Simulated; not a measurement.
# Ru4Lu4, PBE: a self-consistent calculation at fixed positions

Program: an electronic-structure code (development build), plane waves with its own PAW datasets. The cell is disordered. It was generated, and needn't be a real material.

## Input

Lengths are in Å, energies in eV and positions fractional. Keys for the starting density, mixing and convergence are left out.

```yaml
crystal:
  lattice:
    - [5.945808, -0.377158, 0.492335]
    - [0.031176, 5.579757, 0.814556]
    - [0.823497, -0.28925, 4.649511]
  atoms:
    - { symbol: Ru, position: [0.776651, 0.772688, 0.221458] }
    - { symbol: Ru, position: [0.811808, 0.296016, 0.431048] }
    - { symbol: Ru, position: [0.435442, 0.503029, 0.481488] }
    - { symbol: Ru, position: [0.037242, 0.635998, 0.690499] }
    - { symbol: Lu, position: [0.23927, 0.753046, 0.113186] }
    - { symbol: Lu, position: [0.423981, 0.003284, 0.530438] }
    - { symbol: Lu, position: [0.99515, 0.168402, 0.885997] }
    - { symbol: Lu, position: [0.516644, 0.298147, 0.973276] }
kpoints:
  mp_grid: { grid: [3, 3, 4], shift: [0.0, 0.5, 0.0] }
magnetization:
  spin_polarized: false
scf:
  occupations: { method: fermi_dirac }
  lower_state_search: "off"
hamiltonian:
  pseudopotentials: { kind: paw }
  xc: pbe
basis:
  ecutwfc: 420
```

## Result

- Free energy: -82441.1196 eV per cell, -10305.1400 eV per atom (its zero depends on the PAW datasets)
- Energy extrapolated to zero smearing: -82440.9836 eV per cell
- Valence electrons: 164
- k-points at the start of the run: 19
- Spin: not polarised

Electrons near each atom are the smooth valence density's integral over a sphere (radii in Å: Ru 1.40, Lu 1.40). The spheres may overlap, only waves up to 11 Å⁻¹ are summed, and the values aren't ionic charges.

| Atom | Electrons |
|---|---|
| Ru 1 | 15.19 |
| Ru 2 | 15.28 |
| Ru 3 | 15.55 |
| Ru 4 | 15.24 |
| Lu 5 | 23.30 |
| Lu 6 | 23.36 |
| Lu 7 | 23.27 |
| Lu 8 | 23.25 |

Long-wave Fourier components of the smooth valence density, as the integral over the cell of the density times exp(-iG·r), in electrons:

| h k l | d, Å | Re | Im |
|---|---|---|---|
| 1 0 0 | 5.762 | -9.76 | -11.5 |
| 0 1 0 | 5.606 | 2.01 | -7.60 |
| 0 0 1 | 4.549 | 4.86 | 0.02 |
| 1 -1 0 | 4.164 | -23.2 | -14.4 |
| 1 0 1 | 4.138 | 23.5 | 8.06 |
| 1 1 0 | 3.887 | 23.3 | 4.72 |
| 0 1 1 | 3.714 | 25.4 | -4.39 |
| 1 1 1 | 3.394 | 28.7 | 5.58 |
| 0 1 -1 | 3.375 | -24.3 | -9.75 |
| 1 -1 1 | 3.269 | 16.1 | -1.23 |
| 1 0 -1 | 3.186 | 10.1 | -17.1 |
| 1 -1 -1 | 2.906 | 16.2 | -1.43 |
| 2 0 0 | 2.881 | 25.4 | 21.0 |
| 0 2 0 | 2.803 | -30.7 | -6.49 |

This state isn't known to be the ground state.
